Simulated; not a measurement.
# Au4I12Rb3, r2SCAN: a self-consistent calculation at fixed positions

Program: an electronic-structure code (development build), plane waves with its own PAW datasets. The cell is a crystal's, with a point defect. It was generated, and needn't be a real material.

## Input

Lengths are in Å, energies in eV and positions fractional. Keys for the starting density, mixing and convergence are left out.

```yaml
crystal:
  lattice:
    - [-4.391675, 12.536358, 6.195312]
    - [8.415704, -0.102177, -0.041868]
    - [4.187321, 4.07198, -6.115798]
  atoms:
    - { symbol: Au, position: [0.994196, 0.993617, 0.973522] }
    - { symbol: Au, position: [0.488793, 0.970518, 0.495801] }
    - { symbol: Au, position: [0.277106, 0.547741, 0.20685] }
    - { symbol: Au, position: [0.754425, 0.491835, 0.767577] }
    - { symbol: I, position: [0.127672, 0.243391, 0.096205] }
    - { symbol: I, position: [0.613193, 0.228551, 0.620146] }
    - { symbol: I, position: [0.111621, 0.773334, 0.109104] }
    - { symbol: I, position: [0.610368, 0.792483, 0.607336] }
    - { symbol: I, position: [0.389502, 0.788779, 0.391601] }
    - { symbol: I, position: [0.889733, 0.769429, 0.928239] }
    - { symbol: I, position: [0.37991, 0.258229, 0.341426] }
    - { symbol: I, position: [0.890776, 0.243825, 0.870803] }
    - { symbol: I, position: [0.354216, 0.711309, 0.926595] }
    - { symbol: I, position: [0.859443, 0.707427, 0.414973] }
    - { symbol: I, position: [0.142274, 0.312794, 0.579055] }
    - { symbol: I, position: [0.620651, 0.272391, 0.05775] }
    - { symbol: Rb, position: [0.86583, 0.233214, 0.36784] }
    - { symbol: Rb, position: [0.123616, 0.713743, 0.628411] }
    - { symbol: Rb, position: [0.610187, 0.750453, 0.105459] }
kpoints:
  mp_grid: { grid: [2, 3, 3], shift: [0.0, 0.5, 0.0] }
magnetization:
  spin_polarized: false
scf:
  occupations: { method: fermi_dirac }
  lower_state_search: "off"
hamiltonian:
  pseudopotentials: { kind: paw }
  xc: r2scan
basis:
  ecutwfc: 500
```

## Result

- Free energy: -152830.3070 eV per cell, -8043.7004 eV per atom (its zero depends on the PAW datasets)
- Energy extrapolated to zero smearing: -152830.1583 eV per cell
- Valence electrons: 307
- k-points at the start of the run: 10
- Spin: not polarised

Electrons near each atom are the smooth valence density's integral over a sphere (radii in Å: Au 1.40, I 1.40, Rb 1.40). The spheres may overlap, only waves up to 11 Å⁻¹ are summed, and the values aren't ionic charges.

| Atom | Electrons |
|---|---|
| Au 1 | 18.10 |
| Au 2 | 18.08 |
| Au 3 | 18.04 |
| Au 4 | 17.71 |
| I 5 | 15.03 |
| I 6 | 15.03 |
| I 7 | 15.04 |
| I 8 | 15.11 |
| I 9 | 15.35 |
| I 10 | 15.41 |
| I 11 | 15.01 |
| I 12 | 15.06 |
| I 13 | 15.42 |
| I 14 | 15.06 |
| I 15 | 15.04 |
| I 16 | 15.08 |
| Rb 17 | 7.42 |
| Rb 18 | 7.43 |
| Rb 19 | 7.42 |

Long-wave Fourier components of the smooth valence density, as its integral over the cell times exp(-iG·r), in electrons:

| h k l | d, Å | Re | Im |
|---|---|---|---|
| 1 0 0 | 13.797 | 0.99 | 1.48 |
| 0 0 1 | 7.291 | 8.81 | -3.87 |
| 1 -1 0 | 7.213 | -13.3 | 10.5 |
| 0 1 1 | 7.120 | 0.10 | 1.41 |
| 1 -1 -1 | 6.963 | 17.7 | 5.06 |
| 0 1 0 | 6.900 | -1.98 | 14.2 |
| 2 0 0 | 6.899 | 8.56 | 2.34 |
| 1 0 1 | 6.839 | 1.94 | 10.4 |
| 1 0 -1 | 6.114 | 106 | -11.8 |
| 2 -1 0 | 5.983 | 106 | -6.18 |
| 1 1 1 | 5.839 | 105 | 11.4 |
| 2 -1 -1 | 5.588 | 14.6 | -7.61 |
| 1 1 0 | 5.480 | 5.87 | -0.57 |
| 2 0 1 | 5.387 | 15.9 | -1.68 |

This state isn't known to be the ground state.
